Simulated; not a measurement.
# Ce2As2Cd2O2, PBE +U: a self-consistent calculation at fixed positions

Program: an electronic-structure code (development build), plane waves with its own PAW datasets. The cell is strained, with displaced atoms. It was generated, and needn't be a real material.

## Input

Lengths are in Å, energies in eV and positions fractional. Keys for the starting density, mixing and convergence are left out.

```yaml
crystal:
  lattice:
    - [4.137532, -0.036297, 0.000214]
    - [-0.036297, 4.16388, 0.003447]
    - [0.000469, 0.007544, 9.221046]
  atoms:
    - { symbol: Ce, position: [0.240894, 0.264981, 0.126011] }
    - { symbol: Ce, position: [0.734761, 0.765955, 0.862704] }
    - { symbol: As, position: [0.227625, 0.273785, 0.698516] }
    - { symbol: As, position: [0.709754, 0.711651, 0.282695] }
    - { symbol: Cd, position: [0.761419, 0.20087, 0.501299] }
    - { symbol: Cd, position: [0.243299, 0.75249, 0.481169] }
    - { symbol: O, position: [0.726238, 0.21943, 0.004874] }
    - { symbol: O, position: [0.236901, 0.79147, 0.009285] }
kpoints:
  mp_grid: { grid: [4, 4, 2], shift: [0.5, 0.0, 0.5] }
magnetization:
  spin_polarized: true
scf:
  occupations: { method: fermi_dirac, width: 0.0379 }
hamiltonian:
  pseudopotentials: { kind: paw }
  xc: pbe
  hubbard:
    projectors: all-electron-atomic
    sites: [{ species: Ce, l: f, u_eff: 5.31 }]
basis:
  ecutwfc: 420
```

## Result

- Free energy: -40513.2258 eV per cell, -5064.1532 eV per atom (its zero depends on the PAW datasets)
- Energy extrapolated to zero smearing: -40513.2258 eV per cell
- Valence electrons: 106
- k-points at the start of the run: 16
- Spin: collinear
- Total spin moment of the cell: about 2.0 μB

Electrons near each atom are the smooth valence density's integral over a sphere (radii in Å: Ce 1.40, As 1.40, Cd 1.40, O 0.95). The spheres may overlap, only waves up to 11 Å⁻¹ are summed, and the values aren't ionic charges. The spin moments are the program's own, from other spheres that don't overlap.

| Atom | Electrons | Spin moment, μB |
|---|---|---|
| Ce 1 | 9.40 | 0.91 |
| Ce 2 | 9.27 | 0.93 |
| As 3 | 14.08 | 0.00 |
| As 4 | 14.07 | 0.00 |
| Cd 5 | 18.81 | 0.00 |
| Cd 6 | 18.82 | 0.00 |
| O 7 | 5.70 | -0.01 |
| O 8 | 5.69 | -0.01 |

Long-wave Fourier components of the smooth valence density, as its integral over the cell times exp(-iG·r), in electrons:

| h k l | d, Å | Re | Im |
|---|---|---|---|
| 0 0 1 | 9.221 | -19.2 | -2.57 |
| 0 0 2 | 4.611 | 20.8 | -0.01 |
| 0 1 0 | 4.163 | 2.87 | 0.41 |
| 1 0 0 | 4.137 | -0.12 | -0.40 |
| 0 1 1 | 3.797 | 13.1 | 2.17 |
| 0 1 -1 | 3.792 | -16.1 | -1.62 |
| 1 0 1 | 3.775 | 8.30 | 4.44 |
| 1 0 -1 | 3.774 | -12.6 | -2.71 |
| 0 1 2 | 3.092 | -13.1 | -0.86 |
| 0 1 -2 | 3.087 | 32.8 | -2.19 |
| 1 0 2 | 3.079 | -14.0 | -3.83 |
| 1 0 -2 | 3.079 | 19.0 | 1.19 |
| 0 0 3 | 3.074 | -10.4 | -3.89 |
| 1 -1 0 | 2.961 | -6.11 | 7.39 |

This state isn't known to be the ground state. An open f shell has many self-consistent states, and a run often ends in a higher one.
